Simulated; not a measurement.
# Ru8Si8Ce4, PBE: a self-consistent calculation at fixed positions

Program: an electronic-structure code (development build), plane waves with its own PAW datasets. The cell is a slab in vacuum. It was generated, and needn't be a real material.

## Input

Lengths are in Å, energies in eV and positions fractional. Keys for the starting density, mixing and convergence are left out.

```yaml
crystal:
  lattice:
    - [4.262771, 0.0, 0.0]
    - [2.349002, -7.786291, 0.0]
    - [0.0, 0.0, 22.906374]
  atoms:
    - { symbol: Ru, position: [0.928872, 0.18918, 0.083546] }
    - { symbol: Ru, position: [0.109117, 0.77227, 0.200214] }
    - { symbol: Ru, position: [0.320066, 0.339635, 0.312383] }
    - { symbol: Ru, position: [0.500441, 0.957637, 0.424059] }
    - { symbol: Ru, position: [0.290545, 0.398163, 0.026719] }
    - { symbol: Ru, position: [0.521297, 0.975151, 0.139799] }
    - { symbol: Ru, position: [0.700069, 0.561641, 0.253099] }
    - { symbol: Ru, position: [0.908928, 0.145949, 0.367726] }
    - { symbol: Si, position: [0.741599, 0.474081, 0.073459] }
    - { symbol: Si, position: [0.954084, 0.07208, 0.183772] }
    - { symbol: Si, position: [0.168338, 0.656228, 0.295863] }
    - { symbol: Si, position: [0.31449, 0.244617, 0.407633] }
    - { symbol: Si, position: [0.43564, 0.109061, 0.046892] }
    - { symbol: Si, position: [0.65637, 0.687375, 0.156087] }
    - { symbol: Si, position: [0.824016, 0.263208, 0.270366] }
    - { symbol: Si, position: [0.031107, 0.861327, 0.377521] }
    - { symbol: Ce, position: [0.087518, 0.793834, 0.054856] }
    - { symbol: Ce, position: [0.284592, 0.359797, 0.166471] }
    - { symbol: Ce, position: [0.506379, 0.959172, 0.280451] }
    - { symbol: Ce, position: [0.712514, 0.546467, 0.391952] }
kpoints:
  mp_grid: { grid: [5, 3, 1], shift: [0.0, 0.5, 0.0] }
magnetization:
  spin_polarized: false
scf:
  occupations: { method: fermi_dirac }
  lower_state_search: "off"
hamiltonian:
  pseudopotentials: { kind: paw }
  xc: pbe
basis:
  ecutwfc: 420
```

## Result

- Free energy: -78427.1480 eV per cell, -3921.3574 eV per atom (its zero depends on the PAW datasets)
- Energy extrapolated to zero smearing: -78426.6676 eV per cell
- Valence electrons: 208
- k-points at the start of the run: 8
- Spin: not polarised

Electrons near each atom are the smooth valence density's integral over a sphere (radii in Å: Ru 1.40, Si 1.40, Ce 1.40). The spheres may overlap, only waves up to 11 Å⁻¹ are summed, and the values aren't ionic charges.

| Atom | Electrons |
|---|---|
| Ru 1 | 15.52 |
| Ru 2 | 15.40 |
| Ru 3 | 15.45 |
| Ru 4 | 15.14 |
| Ru 5 | 15.15 |
| Ru 6 | 15.47 |
| Ru 7 | 15.36 |
| Ru 8 | 15.48 |
| Si 9 | 3.78 |
| Si 10 | 3.84 |
| Si 11 | 3.83 |
| Si 12 | 3.93 |
| Si 13 | 3.94 |
| Si 14 | 3.91 |
| Si 15 | 3.97 |
| Si 16 | 3.77 |
| Ce 17 | 9.28 |
| Ce 18 | 9.33 |
| Ce 19 | 9.34 |
| Ce 20 | 9.29 |

Long-wave Fourier components of the smooth valence density, as its integral over the cell times exp(-iG·r), in electrons:

| h k l | d, Å | Re | Im |
|---|---|---|---|
| 0 0 1 | 22.906 | 22.1 | -143 |
| 0 0 2 | 11.453 | -20.6 | -6.07 |
| 0 1 0 | 7.786 | 9.62 | -15.5 |
| 0 0 3 | 7.636 | 20.2 | -38.5 |
| 0 1 1 | 7.372 | -13.3 | -9.32 |
| 0 1 -1 | 7.372 | -3.61 | 1.72 |
| 0 1 2 | 6.439 | 17.2 | -16.2 |
| 0 1 -2 | 6.439 | -0.11 | -11.3 |
| 0 0 4 | 5.727 | -16.9 | -12.8 |
| 0 1 3 | 5.452 | -39.2 | -53.7 |
| 0 1 -3 | 5.452 | 2.04 | -0.13 |
| 0 1 4 | 4.613 | -61.1 | 31.7 |
| 0 1 -4 | 4.613 | -0.45 | 0.38 |
| 0 0 5 | 4.581 | 14.3 | -14.7 |

This state isn't known to be the ground state.
